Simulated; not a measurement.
# F4Ge, a composed functional: a self-consistent calculation at fixed positions

Program: an electronic-structure code (development build), plane waves with its own PAW datasets. The cell matches entry 1530188 of the Crystallography Open Database, at 1.049 times its volume per atom.

## Input

Lengths are in Å, energies in eV and positions fractional. Keys for the starting density, mixing and convergence are left out.

```yaml
crystal:
  lattice:
    - [-2.78671389, 2.78671389, 2.78671389]
    - [2.78671389, -2.78671389, 2.78671389]
    - [2.78671389, 2.78671389, -2.78671389]
  atoms:
    - { symbol: F, position: [0.3496, 0.3496, 0.3496] }
    - { symbol: F, position: [0.6504, 0.0, 0.0] }
    - { symbol: F, position: [0.0, 0.0, 0.6504] }
    - { symbol: F, position: [0.0, 0.6504, 0.0] }
    - { symbol: Ge, position: [0.0, 0.0, 0.0] }
kpoints:
  mp_grid: { grid: [5, 5, 5], shift: [0.5, 0.5, 0.5] }
magnetization:
  spin_polarized: false
scf:
  occupations: { method: fermi_dirac }
  lower_state_search: "off"
hamiltonian:
  pseudopotentials: { kind: paw }
  xc:
    exchange: { pbe: { weight: 1.0, kappa: 1.131, mu: 0.2125 } }
    correlation: lda
basis:
  ecutwfc: 420
```

## Result

- Free energy: -7604.0656 eV per cell, -1520.8131 eV per atom (its zero depends on the PAW datasets)
- Energy extrapolated to zero smearing: -7604.0656 eV per cell
- Valence electrons: 42
- k-points at the start of the run: 10
- Spin: not polarised

Electrons near each atom are the smooth valence density's integral over a sphere (radii in Å: F 0.96, Ge 1.40). The spheres may overlap, only waves up to 11 Å⁻¹ are summed, and the values aren't ionic charges.

| Atom | Electrons |
|---|---|
| F 1 | 6.77 |
| F 2 | 6.77 |
| F 3 | 6.77 |
| F 4 | 6.77 |
| Ge 5 | 15.67 |

Long-wave Fourier components of the smooth valence density, as its integral over the cell times exp(-iG·r), in electrons:

| h k l | d, Å | Re | Im |
|---|---|---|---|
| 0 0 1 | 3.941 | 15.6 | 0.00 |
| 0 1 0 | 3.941 | 15.6 | 0.00 |
| 0 1 -1 | 3.941 | 15.6 | 0.00 |
| 1 0 0 | 3.941 | 15.6 | 0.00 |
| 1 0 -1 | 3.941 | 15.6 | 0.00 |
| 1 -1 0 | 3.941 | 15.6 | 0.00 |
| 1 1 -1 | 2.787 | -3.15 | 0.00 |
| 1 -1 1 | 2.787 | -3.15 | 0.00 |
| 1 -1 -1 | 2.787 | -3.15 | 0.00 |
| 0 1 1 | 2.275 | 5.88 | 11.8 |
| 0 1 -2 | 2.275 | 5.88 | 11.8 |
| 1 0 1 | 2.275 | 5.88 | 11.8 |
| 1 0 -2 | 2.275 | 5.88 | 11.8 |
| 1 -2 0 | 2.275 | 5.88 | 11.8 |

This state isn't known to be the ground state.
